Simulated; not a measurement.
# Mo4S8Ga, a composed functional: a self-consistent calculation at fixed positions

Program: an electronic-structure code (development build), plane waves with its own PAW datasets. The cell is strained, with displaced atoms. It was generated, and needn't be a real material.

## Input

Lengths are in Å, energies in eV and positions fractional. Keys for the starting density, mixing and convergence are left out.

```yaml
crystal:
  lattice:
    - [0.003435, 4.814343, 4.681584]
    - [4.817405, -0.014858, 4.699877]
    - [4.753769, 4.768999, 0.048778]
  atoms:
    - { symbol: Mo, position: [0.395608, 0.410997, 0.384865] }
    - { symbol: Mo, position: [0.79972, 0.411197, 0.381942] }
    - { symbol: Mo, position: [0.41752, 0.40365, 0.79062] }
    - { symbol: Mo, position: [0.393409, 0.798092, 0.404506] }
    - { symbol: S, position: [0.618468, 0.633728, 0.641666] }
    - { symbol: S, position: [0.098469, 0.64188, 0.634609] }
    - { symbol: S, position: [0.643126, 0.630532, 0.081801] }
    - { symbol: S, position: [0.630631, 0.084583, 0.621379] }
    - { symbol: S, position: [0.138018, 0.133781, 0.12457] }
    - { symbol: S, position: [0.598852, 0.146069, 0.126618] }
    - { symbol: S, position: [0.134934, 0.12742, 0.605583] }
    - { symbol: S, position: [0.130664, 0.606337, 0.130212] }
    - { symbol: Ga, position: [0.996008, 0.012366, 0.995071] }
kpoints:
  mp_grid: { grid: [4, 3, 4], shift: [0.5, 0.5, 0.5] }
magnetization:
  spin_polarized: false
scf:
  occupations: { method: fermi_dirac }
  lower_state_search: "off"
hamiltonian:
  pseudopotentials: { kind: paw }
  xc: { exchange: r2scan, correlation: pbe }
basis:
  ecutwfc: 500
```

## Result

- Free energy: -30915.4774 eV per cell, -2378.1136 eV per atom (its zero depends on the PAW datasets)
- Energy extrapolated to zero smearing: -30915.3882 eV per cell
- Valence electrons: 117
- k-points at the start of the run: 24
- Spin: not polarised

Electrons near each atom are the smooth valence density's integral over a sphere (radii in Å: Mo 1.40, S 1.32, Ga 1.40). The spheres may overlap, only waves up to 11 Å⁻¹ are summed, and the values aren't ionic charges.

| Atom | Electrons |
|---|---|
| Mo 1 | 13.14 |
| Mo 2 | 13.09 |
| Mo 3 | 13.30 |
| Mo 4 | 13.24 |
| S 5 | 6.00 |
| S 6 | 5.81 |
| S 7 | 5.79 |
| S 8 | 5.58 |
| S 9 | 5.59 |
| S 10 | 5.61 |
| S 11 | 5.61 |
| S 12 | 5.58 |
| Ga 13 | 12.79 |

Long-wave Fourier components of the smooth valence density, as the integral over the cell of the density times exp(-iG·r), in electrons:

| h k l | d, Å | Re | Im |
|---|---|---|---|
| 0 1 0 | 5.520 | -13.9 | -8.07 |
| 1 1 1 | 5.498 | -11.5 | 8.58 |
| 1 0 0 | 5.491 | -13.5 | -8.79 |
| 0 0 1 | 5.423 | -11.6 | -9.36 |
| 1 0 1 | 4.799 | 20.6 | 1.18 |
| 0 1 1 | 4.783 | 18.7 | -0.37 |
| 1 1 0 | 4.666 | 22.5 | -1.30 |
| 1 -1 0 | 3.409 | 13.5 | -0.20 |
| 1 1 2 | 3.366 | 12.2 | 0.53 |
| 1 2 1 | 3.364 | 13.5 | -3.36 |
| 2 1 1 | 3.356 | 12.7 | -1.41 |
| 0 1 -1 | 3.334 | 13.4 | -4.11 |
| 1 0 -1 | 3.317 | 13.5 | 2.32 |
| 0 2 1 | 2.898 | 13.8 | -11.1 |

This state isn't known to be the ground state.
